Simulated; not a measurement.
# Sr4Pb2P4, LDA: a self-consistent calculation at fixed positions

Program: an electronic-structure code (development build), plane waves with its own PAW datasets. The cell is a known structure type with other elements put in, at an estimated volume. It was generated, and needn't be a real material.

## Input

Lengths are in Å, energies in eV and positions fractional. Keys for the starting density, mixing and convergence are left out.

```yaml
crystal:
  lattice:
    - [4.467497, 0.0, 0.0]
    - [2.233749, -8.493058, 0.0]
    - [0.0, 0.0, -7.625363]
  atoms:
    - { symbol: Sr, position: [0.29708, 0.40584, 0.39476] }
    - { symbol: Sr, position: [0.70292, 0.59416, 0.89476] }
    - { symbol: Sr, position: [0.46603, 0.06794, 0.73448] }
    - { symbol: Sr, position: [0.53397, 0.93206, 0.23448] }
    - { symbol: Pb, position: [0.09575, 0.8085, 0.57788] }
    - { symbol: Pb, position: [0.90425, 0.1915, 0.07788] }
    - { symbol: P, position: [0.06294, 0.87412, 0.94128] }
    - { symbol: P, position: [0.93706, 0.12588, 0.44128] }
    - { symbol: P, position: [0.32509, 0.34982, 0.98596] }
    - { symbol: P, position: [0.67491, 0.65018, 0.48596] }
kpoints:
  mp_grid: { grid: [4, 2, 3], shift: [0.0, 0.0, 0.0] }
magnetization:
  spin_polarized: false
scf:
  occupations: { method: fermi_dirac }
  lower_state_search: "off"
hamiltonian:
  pseudopotentials: { kind: paw }
  xc: lda
basis:
  ecutwfc: 420
```

## Result

- Free energy: -39892.8358 eV per cell, -3989.2836 eV per atom (its zero depends on the PAW datasets)
- Energy extrapolated to zero smearing: -39892.8004 eV per cell
- Valence electrons: 88
- k-points at the start of the run: 12
- Spin: not polarised

Electrons near each atom are the smooth valence density's integral over a sphere (radii in Å: Sr 1.40, Pb 1.40, P 1.39). The spheres may overlap, only waves up to 11 Å⁻¹ are summed, and the values aren't ionic charges.

| Atom | Electrons |
|---|---|
| Sr 1 | 8.02 |
| Sr 2 | 8.02 |
| Sr 3 | 8.06 |
| Sr 4 | 8.06 |
| Pb 5 | 12.17 |
| Pb 6 | 12.17 |
| P 7 | 4.37 |
| P 8 | 4.37 |
| P 9 | 4.42 |
| P 10 | 4.42 |

Long-wave Fourier components of the smooth valence density, as its integral over the cell times exp(-iG·r), in electrons:

| h k l | d, Å | Re | Im |
|---|---|---|---|
| 0 1 0 | 8.493 | 11.7 | 0.00 |
| 0 1 1 | 5.674 | -10.5 | -12.6 |
| 0 1 -1 | 5.674 | 10.5 | -12.6 |
| 1 0 0 | 4.321 | 3.16 | 0.00 |
| 1 1 0 | 4.321 | 3.16 | 0.00 |
| 0 2 0 | 4.247 | -3.45 | 0.00 |
| 0 0 2 | 3.813 | 11.2 | -1.36 |
| 1 0 1 | 3.759 | 1.64 | 11.2 |
| 1 0 -1 | 3.759 | -1.64 | 11.2 |
| 1 1 1 | 3.759 | -1.64 | -11.2 |
| 1 1 -1 | 3.759 | 1.64 | -11.2 |
| 0 2 1 | 3.710 | 7.10 | -8.15 |
| 0 2 -1 | 3.710 | -7.10 | -8.15 |
| 1 2 0 | 3.507 | 2.33 | 0.00 |

This state isn't known to be the ground state.
